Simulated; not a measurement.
# SeTe4, PBE0: a self-consistent calculation at fixed positions

Program: an electronic-structure code (development build), plane waves with its own PAW datasets. The cell is a known structure type with other elements put in, at an estimated volume. It was generated, and needn't be a real material.

## Input

Lengths are in Å, energies in eV and positions fractional. Keys for the starting density, mixing and convergence are left out.

```yaml
crystal:
  lattice:
    - [0.0, 5.695534, 0.0]
    - [5.695534, 0.0, 0.0]
    - [2.847767, 2.847767, -5.667597]
  atoms:
    - { symbol: Se, position: [0.0, 0.0, 0.0] }
    - { symbol: Te, position: [0.5, 0.0, 0.0] }
    - { symbol: Te, position: [0.0, 0.5, 0.0] }
    - { symbol: Te, position: [0.2277, 0.2277, 0.5446] }
    - { symbol: Te, position: [0.7723, 0.7723, 0.4554] }
kpoints:
  mp_grid: { grid: [2, 2, 2], shift: [0, 0, 0] }
magnetization:
  spin_polarized: false
scf:
  occupations: { method: fermi_dirac }
hamiltonian:
  pseudopotentials: { kind: paw }
  xc: pbe0
basis:
  ecutwfc: 420
```

## Result

The hybrid ran on the mesh above. Its free energy and density were then corrected to a 4×4×3 mesh, by adding the change that a PBE run showed between the two meshes.

- Free energy: -33399.3548 eV per cell, -6679.8710 eV per atom (its zero depends on the PAW datasets)
- Valence electrons: 80
- k-points at the start of the run: 4
- Spin: not polarised

Electrons near each atom are the smooth valence density's integral over a sphere (radii in Å: Se 1.40, Te 1.40). The spheres may overlap, only waves up to 11 Å⁻¹ are summed, and the values aren't ionic charges.

| Atom | Electrons |
|---|---|
| Se 1 | 15.04 |
| Te 2 | 13.83 |
| Te 3 | 13.83 |
| Te 4 | 13.87 |
| Te 5 | 13.87 |

Long-wave Fourier components of the smooth valence density, as its integral over the cell times exp(-iG·r), in electrons:

| h k l | d, Å | Re | Im |
|---|---|---|---|
| 0 0 1 | 5.668 | 15.0 | 0.00 |
| 0 1 0 | 5.089 | 17.1 | 0.00 |
| 0 1 1 | 5.089 | 17.1 | 0.00 |
| 1 0 0 | 5.089 | 17.1 | 0.00 |
| 1 0 1 | 5.089 | 17.1 | 0.00 |
| 1 1 1 | 4.027 | 12.5 | 0.00 |
| 1 -1 0 | 4.027 | 12.5 | 0.00 |
| 1 1 0 | 3.283 | -27.8 | 0.00 |
| 1 -1 1 | 3.283 | -27.8 | 0.00 |
| 1 -1 -1 | 3.283 | -27.8 | 0.00 |
| 1 1 2 | 3.283 | -27.8 | 0.00 |
| 0 1 2 | 3.149 | 3.08 | 0.00 |
| 0 1 -1 | 3.149 | 3.08 | 0.00 |
| 1 0 2 | 3.149 | 3.08 | 0.00 |

This state isn't known to be the ground state.
